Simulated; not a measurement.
# La4O4F4, PBE: a self-consistent calculation at fixed positions

Program: an electronic-structure code (development build), plane waves with its own PAW datasets. The cell is strained, with displaced atoms. It was generated, and needn't be a real material.

## Input

Lengths are in Å, energies in eV and positions fractional. Keys for the starting density, mixing and convergence are left out.

```yaml
crystal:
  lattice:
    - [8.239188, -0.026848, 0.039093]
    - [-0.013424, 4.060125, 0.154291]
    - [0.027961, 0.220707, 5.647982]
  atoms:
    - { symbol: La, position: [0.979896, 0.47185, 0.748741] }
    - { symbol: La, position: [0.49915, 0.504144, 0.774383] }
    - { symbol: La, position: [0.231615, 0.011044, 0.201405] }
    - { symbol: La, position: [0.741812, 0.995973, 0.211106] }
    - { symbol: O, position: [0.003855, 0.009601, 0.520422] }
    - { symbol: O, position: [0.492427, 0.980959, 0.506608] }
    - { symbol: O, position: [0.240295, 0.485665, 0.494421] }
    - { symbol: O, position: [0.762202, 0.445758, 0.529541] }
    - { symbol: F, position: [0.978222, 0.017045, 0.968458] }
    - { symbol: F, position: [0.509907, 0.995371, 0.002315] }
    - { symbol: F, position: [0.258939, 0.533464, 0.004664] }
    - { symbol: F, position: [0.745486, 0.483491, 0.000563] }
kpoints:
  mp_grid: { grid: [3, 5, 3], shift: [0.0, 0.5, 0.0] }
magnetization:
  spin_polarized: false
scf:
  occupations: { method: fermi_dirac }
  lower_state_search: "off"
hamiltonian:
  pseudopotentials: { kind: paw }
  xc: pbe
basis:
  ecutwfc: 420
```

## Result

- Free energy: -30521.5132 eV per cell, -2543.4594 eV per atom (its zero depends on the PAW datasets)
- Energy extrapolated to zero smearing: -30521.5131 eV per cell
- Valence electrons: 96
- k-points at the start of the run: 23
- Spin: not polarised

Electrons near each atom are the smooth valence density's integral over a sphere (radii in Å: La 1.40, O 0.95, F 0.96). The spheres may overlap, only waves up to 11 Å⁻¹ are summed, and the values aren't ionic charges.

| Atom | Electrons |
|---|---|
| La 1 | 8.49 |
| La 2 | 8.27 |
| La 3 | 8.20 |
| La 4 | 8.25 |
| O 5 | 5.61 |
| O 6 | 5.57 |
| O 7 | 5.56 |
| O 8 | 5.63 |
| F 9 | 6.82 |
| F 10 | 6.80 |
| F 11 | 6.79 |
| F 12 | 6.81 |

Long-wave Fourier components of the smooth valence density, as its integral over the cell times exp(-iG·r), in electrons:

| h k l | d, Å | Re | Im |
|---|---|---|---|
| 1 0 0 | 8.239 | 0.76 | 2.03 |
| 0 0 1 | 5.635 | 8.20 | 3.44 |
| 1 0 1 | 4.673 | -4.60 | 2.94 |
| 1 0 -1 | 4.630 | -0.14 | -0.19 |
| 2 0 0 | 4.119 | -0.09 | 1.24 |
| 0 1 0 | 4.051 | 0.41 | -2.94 |
| 1 -1 0 | 3.646 | -2.63 | 3.52 |
| 1 1 0 | 3.625 | 3.04 | -2.61 |
| 0 1 1 | 3.416 | 2.63 | -16.1 |
| 2 0 1 | 3.342 | -5.48 | 20.2 |
| 2 0 -1 | 3.310 | 0.94 | -19.3 |
| 0 1 -1 | 3.175 | 0.53 | 17.9 |
| 1 1 1 | 3.156 | 4.99 | 2.96 |
| 1 -1 -1 | 3.156 | 0.49 | 0.16 |

This state isn't known to be the ground state.
